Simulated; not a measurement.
# Ba4As4Bi2, a composed functional: a self-consistent calculation at fixed positions

Program: an electronic-structure code (development build), plane waves with its own PAW datasets. The cell is a known structure type with other elements put in, at an estimated volume. It was generated, and needn't be a real material.

## Input

Lengths are in Å, energies in eV and positions fractional. Keys for the starting density, mixing and convergence are left out.

```yaml
crystal:
  lattice:
    - [0.0, 0.0, 6.757396]
    - [6.92114, -3.552773, 3.378698]
    - [6.92114, 3.552773, -3.378698]
  atoms:
    - { symbol: Ba, position: [0.30525, 0.05533, 0.66583] }
    - { symbol: Ba, position: [0.69475, 0.94467, 0.33417] }
    - { symbol: Ba, position: [0.19475, 0.66583, 0.05533] }
    - { symbol: Ba, position: [0.80525, 0.33417, 0.94467] }
    - { symbol: As, position: [0.2974, 0.81087, 0.40567] }
    - { symbol: As, position: [0.7026, 0.18913, 0.59433] }
    - { symbol: As, position: [0.2026, 0.40567, 0.81087] }
    - { symbol: As, position: [0.7974, 0.59433, 0.18913] }
    - { symbol: Bi, position: [0.25, 0.5, 0.5] }
    - { symbol: Bi, position: [0.75, 0.5, 0.5] }
kpoints:
  mp_grid: { grid: [4, 3, 3], shift: [0.5, 0.5, 0.5] }
magnetization:
  spin_polarized: false
scf:
  occupations: { method: cold, width: 0.018 }
  lower_state_search: "off"
hamiltonian:
  pseudopotentials: { kind: paw }
  xc: { exchange: { rpbe: 0.46, b88: 0.54 }, correlation: pbe }
basis:
  ecutwfc: 420
```

## Result

- Free energy: -68184.6545 eV per cell, -6818.4655 eV per atom (its zero depends on the PAW datasets)
- Energy extrapolated to zero smearing: -68184.6546 eV per cell
- Valence electrons: 130
- k-points at the start of the run: 12
- Spin: not polarised

Electrons near each atom are the smooth valence density's integral over a sphere (radii in Å: Ba 1.40, As 1.40, Bi 1.40). The spheres may overlap, only waves up to 11 Å⁻¹ are summed, and the values aren't ionic charges.

| Atom | Electrons |
|---|---|
| Ba 1 | 7.39 |
| Ba 2 | 7.39 |
| Ba 3 | 7.39 |
| Ba 4 | 7.39 |
| As 5 | 14.12 |
| As 6 | 14.12 |
| As 7 | 14.12 |
| As 8 | 14.12 |
| Bi 9 | 13.11 |
| Bi 10 | 13.11 |

Long-wave Fourier components of the smooth valence density, as its integral over the cell times exp(-iG·r), in electrons:

| h k l | d, Å | Re | Im |
|---|---|---|---|
| 0 1 1 | 6.921 | 31.9 | 0.00 |
| 0 0 1 | 6.321 | -31.2 | 0.00 |
| 0 1 0 | 6.321 | -31.2 | 0.00 |
| 1 0 -2 | 3.997 | -25.2 | 0.00 |
| 1 1 1 | 3.997 | -25.2 | 0.00 |
| 1 2 0 | 3.997 | 25.2 | 0.00 |
| 1 -1 -1 | 3.997 | 25.2 | 0.00 |
| 0 1 2 | 3.870 | -19.3 | 0.00 |
| 0 2 1 | 3.870 | -19.3 | 0.00 |
| 0 1 -1 | 3.553 | -32.4 | 0.00 |
| 0 2 2 | 3.461 | -38.2 | 0.00 |
| 2 1 -1 | 3.379 | 42.5 | 0.00 |
| 0 0 2 | 3.161 | 11.3 | 0.00 |
| 0 2 0 | 3.161 | 11.3 | 0.00 |

This state isn't known to be the ground state.
